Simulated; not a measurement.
# Pd3In3Pt3, a composed functional: a self-consistent calculation at fixed positions

Program: an electronic-structure code (development build), plane waves with its own PAW datasets. The cell is a known structure type with other elements put in, at an estimated volume. It was generated, and needn't be a real material.

## Input

Lengths are in Å, energies in eV and positions fractional. Keys for the starting density, mixing and convergence are left out.

```yaml
crystal:
  lattice:
    - [6.85022765, 0.0, 0.0]
    - [-3.42511382, 5.93247197, 0.0]
    - [0.0, 0.0, 3.82538239]
  atoms:
    - { symbol: Pd, position: [0.0, 0.0, 0.5] }
    - { symbol: In, position: [0.245, 0.0, 0.0] }
    - { symbol: In, position: [0.755, 0.755, 0.0] }
    - { symbol: In, position: [0.0, 0.245, 0.0] }
    - { symbol: Pd, position: [0.3333, 0.6667, 0.0] }
    - { symbol: Pd, position: [0.6667, 0.3333, 0.0] }
    - { symbol: Pt, position: [0.585, 0.0, 0.5] }
    - { symbol: Pt, position: [0.415, 0.415, 0.5] }
    - { symbol: Pt, position: [0.0, 0.585, 0.5] }
kpoints:
  mp_grid: { grid: [3, 3, 5], shift: [0.0, 0.0, 0.5] }
magnetization:
  spin_polarized: false
scf:
  occupations: { method: gaussian, width: 0.18 }
  lower_state_search: "off"
hamiltonian:
  pseudopotentials: { kind: paw }
  xc: { exchange: rpbe, correlation: lda }
basis:
  ecutwfc: 420
```

## Result

- Free energy: -75966.5965 eV per cell, -8440.7329 eV per atom (its zero depends on the PAW datasets)
- Energy extrapolated to zero smearing: -75966.5661 eV per cell
- Valence electrons: 147
- k-points at the start of the run: 12
- Spin: not polarised

Electrons near each atom are the smooth valence density's integral over a sphere (radii in Å: Pd 1.40, In 1.40, Pt 1.40). The spheres may overlap, only waves up to 11 Å⁻¹ are summed, and the values aren't ionic charges.

| Atom | Electrons |
|---|---|
| Pd 1 | 17.83 |
| In 2 | 11.72 |
| In 3 | 11.72 |
| In 4 | 11.72 |
| Pd 5 | 17.46 |
| Pd 6 | 17.46 |
| Pt 7 | 16.91 |
| Pt 8 | 16.90 |
| Pt 9 | 16.91 |

Long-wave Fourier components of the smooth valence density, as its integral over the cell times exp(-iG·r), in electrons:

| h k l | d, Å | Re | Im |
|---|---|---|---|
| 0 1 0 | 5.933 | 0.33 | 0.00 |
| 1 0 0 | 5.933 | 0.33 | 0.00 |
| 1 -1 0 | 5.933 | 0.31 | 0.00 |
| 0 0 1 | 3.825 | 1.41 | 0.00 |
| 1 1 0 | 3.425 | 15.6 | 6.88 |
| 1 -2 0 | 3.425 | 15.6 | 6.88 |
| 2 -1 0 | 3.425 | 15.6 | -6.88 |
| 0 1 1 | 3.215 | -7.77 | 0.00 |
| 0 1 -1 | 3.215 | -7.77 | 0.00 |
| 1 0 1 | 3.215 | -7.77 | 0.00 |
| 1 0 -1 | 3.215 | -7.77 | 0.00 |
| 1 -1 1 | 3.215 | -7.78 | 0.00 |
| 1 -1 -1 | 3.215 | -7.78 | 0.00 |
| 0 2 0 | 2.966 | 13.7 | 0.00 |

This state isn't known to be the ground state.
